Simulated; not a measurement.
# Fe2C2O6, a composed functional: a self-consistent calculation at fixed positions

Program: an electronic-structure code (development build), plane waves with its own PAW datasets. The cell matches entry 9016476 of the Crystallography Open Database, at 1.022 times its volume per atom.

## Input

Lengths are in Å, energies in eV and positions fractional. Keys for the starting density, mixing and convergence are left out.

```yaml
crystal:
  lattice:
    - [2.26703165, 1.30887591, 4.44140808]
    - [-2.26703165, 1.30887591, 4.44140808]
    - [0.0, -2.61774175, 4.44140808]
  symmetry: { detect: false, time_reversal: true }
  atoms:
    - { symbol: Fe, position: [0.0, 0.0, 0.0], spin: 4.0 }
    - { symbol: Fe, position: [0.5, 0.5, 0.5], spin: 4.0 }
    - { symbol: C, position: [0.25, 0.25, 0.25] }
    - { symbol: C, position: [0.75, 0.75, 0.75] }
    - { symbol: O, position: [0.5288, 0.9712, 0.25] }
    - { symbol: O, position: [0.25, 0.5288, 0.9712] }
    - { symbol: O, position: [0.9712, 0.25, 0.5288] }
    - { symbol: O, position: [0.4712, 0.0288, 0.75] }
    - { symbol: O, position: [0.75, 0.4712, 0.0288] }
    - { symbol: O, position: [0.0288, 0.75, 0.4712] }
kpoints:
  mp_grid: { grid: [5, 5, 5], shift: [0.5, 0.5, 0.5] }
magnetization:
  spin_polarized: true
scf:
  occupations: { method: fermi_dirac }
  lower_state_search: standard
hamiltonian:
  pseudopotentials: { kind: paw }
  xc:
    exchange: { pbe: { weight: 1.0, kappa: 1.071, mu: 0.1054 } }
    correlation: { pbe: 1.0 }
basis:
  ecutwfc: 420
```

## Result

- Free energy: -12710.2717 eV per cell, -1271.0272 eV per atom (its zero depends on the PAW datasets)
- Energy extrapolated to zero smearing: -12710.1189 eV per cell
- Valence electrons: 76
- k-points at the start of the run: 63
- Spin: collinear
- Total spin moment of the cell: about 0.0 μB

Electrons near each atom are the smooth valence density's integral over a sphere (radii in Å: Fe 1.40, C 1.06, O 0.95). The spheres may overlap, only waves up to 11 Å⁻¹ are summed, and the values aren't ionic charges. The spin moments are the program's own, from other spheres that don't overlap.

| Atom | Electrons | Spin moment, μB |
|---|---|---|
| Fe 1 | 16.23 | 3.06 |
| Fe 2 | 16.23 | -3.06 |
| C 3 | 6.27 | 0.00 |
| C 4 | 6.27 | 0.00 |
| O 5 | 6.06 | 0.00 |
| O 6 | 6.06 | 0.00 |
| O 7 | 6.06 | 0.00 |
| O 8 | 6.06 | 0.00 |
| O 9 | 6.06 | 0.00 |
| O 10 | 6.06 | 0.00 |

Long-wave Fourier components of the smooth valence density, as its integral over the cell times exp(-iG·r), in electrons:

| h k l | d, Å | Re | Im |
|---|---|---|---|
| 1 1 0 | 3.383 | 13.5 | 0.00 |
| 1 0 1 | 3.383 | 13.5 | 0.00 |
| 0 1 1 | 3.383 | 13.5 | 0.00 |
| 2 1 1 | 2.540 | 28.8 | 0.00 |
| 1 2 1 | 2.540 | 28.8 | 0.00 |
| 1 1 2 | 2.540 | 28.8 | 0.00 |
| 0 1 -1 | 2.267 | 12.5 | 0.00 |
| 1 0 -1 | 2.267 | 12.5 | 0.00 |
| 1 -1 0 | 2.267 | 12.5 | 0.00 |
| 2 2 2 | 2.221 | -4.78 | 0.00 |
| 2 1 0 | 2.019 | 14.2 | 0.00 |
| 1 2 0 | 2.019 | -14.2 | 0.00 |
| 0 1 2 | 2.019 | -14.2 | 0.00 |
| 1 0 2 | 2.019 | 14.2 | 0.00 |

This state isn't known to be the ground state.
